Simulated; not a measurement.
# NaO2RhCdCN2, a composed functional: a self-consistent calculation at fixed positions

Program: an electronic-structure code (development build), plane waves with its own PAW datasets. The cell is a stack of two films. It was generated, and needn't be a real material.

## Input

Lengths are in Å, energies in eV and positions fractional. Keys for the starting density, mixing and convergence are left out.

```yaml
crystal:
  lattice:
    - [3.266421, 0.003026, -0.010448]
    - [-1.628548, 5.283443, 0.071555]
    - [-0.020832, 0.085864, 6.81467]
  atoms:
    - { symbol: Na, position: [0.73194, 0.565463, 0.140233] }
    - { symbol: O, position: [0.119668, 0.259352, 0.225556] }
    - { symbol: O, position: [0.445198, 0.906429, 0.052035] }
    - { symbol: Rh, position: [0.473768, 0.023721, 0.330301], spin: -0.88 }
    - { symbol: Cd, position: [0.144546, 0.283365, 0.547469] }
    - { symbol: C, position: [0.860275, 0.711041, 0.80503] }
    - { symbol: "N", position: [0.719227, 0.463462, 0.734077] }
    - { symbol: "N", position: [0.942751, 0.951268, 0.806223] }
kpoints:
  mp_grid: { grid: [6, 4, 3], shift: [0.5, 0.0, 0.0] }
magnetization:
  spin_polarized: true
scf:
  occupations: { method: fermi_dirac }
  lower_state_search: "off"
hamiltonian:
  pseudopotentials: { kind: paw }
  xc: { exchange: rpw86, correlation: pbe }
basis:
  ecutwfc: 420
```

## Result

- Free energy: -18413.7744 eV per cell, -2301.7218 eV per atom (its zero depends on the PAW datasets)
- Valence electrons: 72
- Spin: collinear
- Total spin moment of the cell: about -1.1 μB

Electrons near each atom are the smooth valence density's integral over a sphere (radii in Å: Na 1.40, O 0.95, Rh 1.40, Cd 1.40, C 1.06, N 1.02). The spheres may overlap, only waves up to 11 Å⁻¹ are summed, and the values aren't ionic charges. The spin moments are the program's own, from other spheres that don't overlap.

| Atom | Electrons | Spin moment, μB |
|---|---|---|
| Na 1 | 8.40 | 0.00 |
| O 2 | 5.52 | -0.09 |
| O 3 | 5.38 | -0.38 |
| Rh 4 | 16.17 | -0.23 |
| Cd 5 | 18.86 | -0.01 |
| C 6 | 4.58 | 0.00 |
| N 7 | 4.91 | -0.04 |
| N 8 | 4.98 | -0.08 |

Long-wave Fourier components of the smooth valence density, as its integral over the cell times exp(-iG·r), in electrons:

| h k l | d, Å | Re | Im |
|---|---|---|---|
| 0 0 1 | 6.813 | -10.8 | -9.52 |
| 0 1 0 | 5.284 | 6.77 | -14.9 |
| 0 1 1 | 4.227 | -3.75 | 12.0 |
| 0 1 -1 | 4.125 | -0.11 | 29.9 |
| 0 0 2 | 3.406 | -4.58 | -6.22 |
| 1 0 0 | 3.122 | -0.03 | -4.25 |
| 1 -1 0 | 3.119 | 4.98 | 0.80 |
| 0 1 2 | 2.896 | -7.22 | 10.5 |
| 1 -1 -1 | 2.850 | -1.33 | -21.3 |
| 1 0 1 | 2.840 | -7.53 | 26.7 |
| 1 0 -1 | 2.837 | -2.50 | 0.19 |
| 0 1 -2 | 2.831 | 2.73 | -21.9 |
| 1 -1 1 | 2.822 | -4.99 | 0.77 |
| 0 2 0 | 2.642 | 3.05 | 3.90 |

This state isn't known to be the ground state.
